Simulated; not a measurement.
# Ga6Nb10, a composed functional: a self-consistent calculation at fixed positions

Program: an electronic-structure code (development build), plane waves with its own PAW datasets. The cell is a slab in vacuum. It was generated, and needn't be a real material.

## Input

Lengths are in Å, energies in eV and positions fractional. Keys for the starting density, mixing and convergence are left out.

```yaml
crystal:
  lattice:
    - [7.945079, 0.0, 0.0]
    - [1.175152, 7.790059, 0.0]
    - [0.0, 0.0, 20.95797809]
  atoms:
    - { symbol: Ga, position: [0.694849, 0.350859, 0.56194581] }
    - { symbol: Ga, position: [0.350305, 0.931195, 0.59442653] }
    - { symbol: Ga, position: [0.065972, 0.419872, 0.50097371] }
    - { symbol: Ga, position: [0.460675, 0.769692, 0.46825979] }
    - { symbol: Nb, position: [0.162913, 0.689726, 0.54982488] }
    - { symbol: Nb, position: [0.796642, 0.600225, 0.47849854] }
    - { symbol: Nb, position: [0.588152, 0.042003, 0.51391425] }
    - { symbol: Nb, position: [0.005139, 0.14873, 0.57204809] }
    - { symbol: Nb, position: [0.783277, 0.239049, 0.43218944] }
    - { symbol: Nb, position: [0.555342, 0.642773, 0.59403659] }
    - { symbol: Nb, position: [0.146658, 0.687735, 0.40557348] }
    - { symbol: Nb, position: [0.257134, 0.052245, 0.47762494] }
    - { symbol: Ga, position: [0.870649, 0.901804, 0.51571095] }
    - { symbol: Ga, position: [0.967305, 0.994482, 0.42866879] }
    - { symbol: Nb, position: [0.413016, 0.410255, 0.46742443] }
    - { symbol: Nb, position: [0.355895, 0.292182, 0.58098282] }
kpoints:
  mp_grid: { grid: [3, 3, 1], shift: [0.5, 0.0, 0.0] }
magnetization:
  spin_polarized: false
scf:
  occupations: { method: fermi_dirac }
  lower_state_search: "off"
hamiltonian:
  pseudopotentials: { kind: paw }
  xc: { exchange: { pbe: 0.78, b88: 0.22 }, correlation: lyp }
efield:
  axis: 3
  dipole_correction: true
  amplitude: 0.204
basis:
  ecutwfc: 420
```

## Result

- Free energy: -68232.1686 eV per cell, -4264.5105 eV per atom (its zero depends on the PAW datasets)
- Energy extrapolated to zero smearing: -68231.8286 eV per cell
- Valence electrons: 208
- k-points at the start of the run: 5
- Spin: not polarised

Electrons near each atom are the smooth valence density's integral over a sphere (radii in Å: Ga 1.40, Nb 1.40). The spheres may overlap, only waves up to 11 Å⁻¹ are summed, and the values aren't ionic charges.

| Atom | Electrons |
|---|---|
| Ga 1 | 12.29 |
| Ga 2 | 12.22 |
| Ga 3 | 12.38 |
| Ga 4 | 12.23 |
| Nb 5 | 11.15 |
| Nb 6 | 11.24 |
| Nb 7 | 11.45 |
| Nb 8 | 11.21 |
| Nb 9 | 11.35 |
| Nb 10 | 11.19 |
| Nb 11 | 11.11 |
| Nb 12 | 11.39 |
| Ga 13 | 12.69 |
| Ga 14 | 12.70 |
| Nb 15 | 11.20 |
| Nb 16 | 11.27 |

Long-wave Fourier components of the smooth valence density, as its integral over the cell times exp(-iG·r), in electrons:

| h k l | d, Å | Re | Im |
|---|---|---|---|
| 0 0 1 | 20.958 | -191 | 10.7 |
| 0 0 2 | 10.479 | 146 | -16.8 |
| 1 0 0 | 7.856 | 0.18 | -8.80 |
| 0 1 0 | 7.790 | 8.63 | 1.22 |
| 1 0 1 | 7.356 | 3.03 | -7.75 |
| 1 0 -1 | 7.356 | -4.83 | 20.5 |
| 0 1 1 | 7.302 | -3.35 | -0.64 |
| 0 1 -1 | 7.302 | -12.3 | -0.26 |
| 0 0 3 | 6.986 | -88.1 | 16.1 |
| 1 0 2 | 6.286 | -3.76 | 21.6 |
| 1 0 -2 | 6.286 | 8.96 | -22.2 |
| 0 1 2 | 6.252 | -2.14 | -0.44 |
| 0 1 -2 | 6.252 | 13.5 | -1.85 |
| 1 1 0 | 5.997 | 22.2 | -6.09 |

This state isn't known to be the ground state.
